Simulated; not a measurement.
# Eu2V6, r2SCAN +U: a self-consistent calculation at fixed positions

Program: an electronic-structure code (development build), plane waves with its own PAW datasets. The cell is a known structure type with other elements put in, at an estimated volume. It was generated, and needn't be a real material.

## Input

Lengths are in Å, energies in eV and positions fractional. Keys for the starting density, mixing and convergence are left out.

```yaml
crystal:
  lattice:
    - [4.17852237, 4.17852237, 0.0]
    - [0.0, 4.17852237, 4.17852237]
    - [4.17852237, 0.0, 4.17852237]
  atoms:
    - { symbol: Eu, position: [0.0, 0.0, 0.0], spin: 7.0 }
    - { symbol: Eu, position: [0.5, 0.5, 0.5], spin: 7.0 }
    - { symbol: V, position: [0.0, 0.5, 0.0], spin: 2.0 }
    - { symbol: V, position: [0.5, 0.0, 0.5], spin: 2.0 }
    - { symbol: V, position: [0.0, 0.0, 0.5], spin: 2.0 }
    - { symbol: V, position: [0.5, 0.5, 0.0], spin: 2.0 }
    - { symbol: V, position: [0.0, 0.5, 0.5], spin: 2.0 }
    - { symbol: V, position: [0.5, 0.0, 0.0], spin: 2.0 }
kpoints:
  mp_grid: { grid: [4, 4, 4], shift: [0.0, 0.0, 0.0] }
magnetization:
  spin_polarized: true
scf:
  occupations: { method: fermi_dirac }
hamiltonian:
  pseudopotentials: { kind: paw }
  xc: r2scan
  hubbard:
    projectors: atomic
    sites:
      - { species: Eu, l: f, u: 6.87, j: 0.44 }
      - { species: V, l: d, u: 4.41, j: 0.89 }
basis:
  ecutwfc: 500
```

## Result

- Free energy: -35043.1517 eV per cell, -4380.3940 eV per atom (its zero depends on the PAW datasets)
- Energy extrapolated to zero smearing: -35043.0838 eV per cell
- Valence electrons: 112
- k-points at the start of the run: 36 (the crystal's symmetry wasn't imposed)
- Spin: collinear
- Total spin moment of the cell: about 21.4 μB

Electrons near each atom are the smooth valence density's integral over a sphere (radii in Å: Eu 1.40, V 1.40). The spheres may overlap, only waves up to 11 Å⁻¹ are summed, and the values aren't ionic charges. The spin moments are the program's own, from other spheres that don't overlap.

| Atom | Electrons | Spin moment, μB |
|---|---|---|
| Eu 1 | 15.24 | 7.12 |
| Eu 2 | 15.24 | 7.12 |
| V 3 | 12.08 | -1.36 |
| V 4 | 12.08 | -1.36 |
| V 5 | 12.13 | 3.30 |
| V 6 | 12.13 | 3.30 |
| V 7 | 12.17 | 0.81 |
| V 8 | 12.17 | 0.81 |

Long-wave Fourier components of the smooth valence density, as its integral over the cell times exp(-iG·r), in electrons:

| h k l | d, Å | Re | Im |
|---|---|---|---|
| 0 1 1 | 4.178 | 4.57 | 0.00 |
| 1 0 1 | 4.178 | 4.32 | 0.00 |
| 1 1 0 | 4.178 | 4.51 | 0.00 |
| 0 1 -1 | 2.955 | 2.75 | 0.00 |
| 1 0 -1 | 2.955 | 2.57 | 0.00 |
| 1 1 2 | 2.955 | 2.67 | 0.00 |
| 1 2 1 | 2.955 | 2.57 | 0.00 |
| 1 -1 0 | 2.955 | 2.67 | 0.00 |
| 2 1 1 | 2.955 | 2.75 | 0.00 |
| 0 0 2 | 2.413 | 57.8 | 0.00 |
| 0 2 0 | 2.413 | 57.8 | 0.00 |
| 2 0 0 | 2.413 | 57.8 | 0.00 |
| 2 2 2 | 2.413 | 57.8 | 0.00 |
| 0 2 2 | 2.089 | 49.6 | 0.00 |

This state isn't known to be the ground state.
